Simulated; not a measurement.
# CaMg2Bi2, PBE: a self-consistent calculation at fixed positions

Program: an electronic-structure code (development build), plane waves with its own PAW datasets. The cell is a slab in vacuum. It was generated, and needn't be a real material.

## Input

Lengths are in Å, energies in eV and positions fractional. Keys for the starting density, mixing and convergence are left out.

```yaml
crystal:
  lattice:
    - [4.584232, 0.0, 0.0]
    - [-2.33534, 4.032754, 0.0]
    - [0.0, 0.0, 18.472981]
  atoms:
    - { symbol: Ca, position: [0.030112, 0.026044, 0.360574] }
    - { symbol: Mg, position: [0.425018, 0.652582, 0.197928] }
    - { symbol: Mg, position: [0.547085, 0.203113, 0.091721] }
    - { symbol: Bi, position: [0.345626, 0.668543, 0.061212] }
    - { symbol: Bi, position: [0.643822, 0.222938, 0.258622] }
kpoints:
  mp_grid: { grid: [5, 5, 1], shift: [0.5, 0.0, 0.0] }
magnetization:
  spin_polarized: false
scf:
  occupations: { method: fermi_dirac }
  lower_state_search: "off"
hamiltonian:
  pseudopotentials: { kind: paw }
  xc: pbe
basis:
  ecutwfc: 420
```

## Result

- Free energy: -30456.0539 eV per cell, -6091.2108 eV per atom (its zero depends on the PAW datasets)
- Energy extrapolated to zero smearing: -30456.0212 eV per cell
- Valence electrons: 60
- k-points at the start of the run: 13
- Spin: not polarised

Electrons near each atom are the smooth valence density's integral over a sphere (radii in Å: Ca 1.40, Mg 1.40, Bi 1.40). The spheres may overlap, only waves up to 11 Å⁻¹ are summed, and the values aren't ionic charges.

| Atom | Electrons |
|---|---|
| Ca 1 | 8.36 |
| Mg 2 | 9.13 |
| Mg 3 | 9.27 |
| Bi 4 | 13.16 |
| Bi 5 | 13.08 |

Long-wave Fourier components of the smooth valence density, as its integral over the cell times exp(-iG·r), in electrons:

| h k l | d, Å | Re | Im |
|---|---|---|---|
| 0 0 1 | 18.473 | 18.1 | -42.4 |
| 0 0 2 | 9.236 | -9.24 | -13.6 |
| 0 0 3 | 6.158 | 5.71 | -6.86 |
| 0 0 4 | 4.618 | 0.96 | -14.6 |
| 0 1 0 | 4.033 | 1.17 | -3.38 |
| 1 -1 0 | 4.004 | -10.2 | 5.43 |
| 1 0 0 | 3.967 | -20.1 | -2.94 |
| 0 1 1 | 3.940 | -13.9 | 3.36 |
| 0 1 -1 | 3.940 | -2.89 | 7.24 |
| 1 -1 1 | 3.913 | -8.86 | 12.7 |
| 1 -1 -1 | 3.913 | -13.4 | -0.94 |
| 1 0 1 | 3.879 | -15.9 | 7.44 |
| 1 0 -1 | 3.879 | -19.2 | -20.7 |
| 0 1 2 | 3.696 | 3.36 | 18.1 |

This state isn't known to be the ground state.
